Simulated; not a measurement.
# Cr3AlB4, BLYP with spin-orbit coupling: a self-consistent calculation at fixed positions

Program: an electronic-structure code (development build), plane waves with its own PAW datasets. The cell matches entry 1540346 of the Crystallography Open Database, at 1.042 times its volume per atom.

## Input

Lengths are in Å, energies in eV and positions fractional. Keys for the starting density, mixing and convergence are left out.

```yaml
crystal:
  lattice:
    - [3.021553, 0.0, 0.0]
    - [0.0, 8.12169, 0.0]
    - [0.0, 0.0, 3.001274]
  atoms:
    - { symbol: Cr, position: [0.0, 0.312, 0.0], spin: 3, spin_axis: [0.0, 0.0, 1.0] }
    - { symbol: Cr, position: [0.0, 0.688, 0.0], spin: 3, spin_axis: [0.0, 0.0, 1.0] }
    - { symbol: Al, position: [0.5, 0.5, 0.5] }
    - { symbol: B, position: [0.5, 0.212, 0.5] }
    - { symbol: B, position: [0.5, 0.788, 0.5] }
    - { symbol: B, position: [0.0, 0.106, 0.5] }
    - { symbol: B, position: [0.0, 0.894, 0.5] }
    - { symbol: Cr, position: [0.5, 0.0, 0.0], spin: 3, spin_axis: [0.0, 0.0, 1.0] }
kpoints:
  mp_grid: { grid: [6, 3, 6], shift: [0.5, 0.5, 0.5] }
magnetization:
  noncollinear: true
  spin_orbit: true
scf:
  occupations: { method: fermi_dirac }
hamiltonian:
  pseudopotentials: { kind: paw_fr }
  xc: blyp
basis:
  ecutwfc: 420
```

## Result

- Free energy: -11322.0885 eV per cell, -1415.2611 eV per atom (its zero depends on the PAW datasets)
- Energy extrapolated to zero smearing: -11321.9985 eV per cell
- Valence electrons: 57
- k-points at the start of the run: 18
- Spin: spinor wavefunctions
- Total spin moment of the cell: about (0.0, 0.0, 0.2) μB

Electrons near each atom are the smooth valence density's integral over a sphere (radii in Å: Cr 1.40, Al 1.40, B 1.15). The spheres may overlap, only waves up to 11 Å⁻¹ are summed, and the values aren't ionic charges. The spin moments are the program's own, under a smooth weight round each atom that overlaps its neighbours', so an atom can show some of a neighbour's spin and they needn't add up to the total.

| Atom | Electrons | Spin moment (x, y, z), μB |
|---|---|---|
| Cr 1 | 13.85 | 0.00, 0.00, 0.46 |
| Cr 2 | 13.85 | 0.00, 0.00, 0.46 |
| Al 3 | 2.56 | 0.00, 0.00, 0.02 |
| B 4 | 3.33 | 0.00, 0.00, 0.00 |
| B 5 | 3.33 | 0.00, 0.00, 0.00 |
| B 6 | 3.52 | 0.00, 0.00, -0.02 |
| B 7 | 3.52 | 0.00, 0.00, -0.02 |
| Cr 8 | 14.01 | 0.00, 0.00, -0.75 |

Long-wave Fourier components of the smooth valence density, as its integral over the cell times exp(-iG·r), in electrons:

| h k l | d, Å | Re | Im |
|---|---|---|---|
| 0 1 0 | 8.122 | 6.21 | 0.00 |
| 0 2 0 | 4.061 | -6.06 | 0.00 |
| 1 0 0 | 3.022 | 8.97 | 0.00 |
| 0 0 1 | 3.001 | 22.1 | 0.00 |
| 1 1 0 | 2.832 | -14.1 | 0.00 |
| 1 -1 0 | 2.832 | -14.1 | 0.00 |
| 0 1 1 | 2.815 | -0.10 | 0.00 |
| 0 1 -1 | 2.815 | -0.10 | 0.00 |
| 0 3 0 | 2.707 | 21.9 | 0.00 |
| 1 2 0 | 2.424 | -17.3 | 0.00 |
| 1 -2 0 | 2.424 | -17.3 | 0.00 |
| 0 2 1 | 2.414 | -2.21 | 0.00 |
| 0 2 -1 | 2.414 | -2.21 | 0.00 |
| 1 0 1 | 2.129 | 6.93 | 0.00 |

This state isn't known to be the ground state.
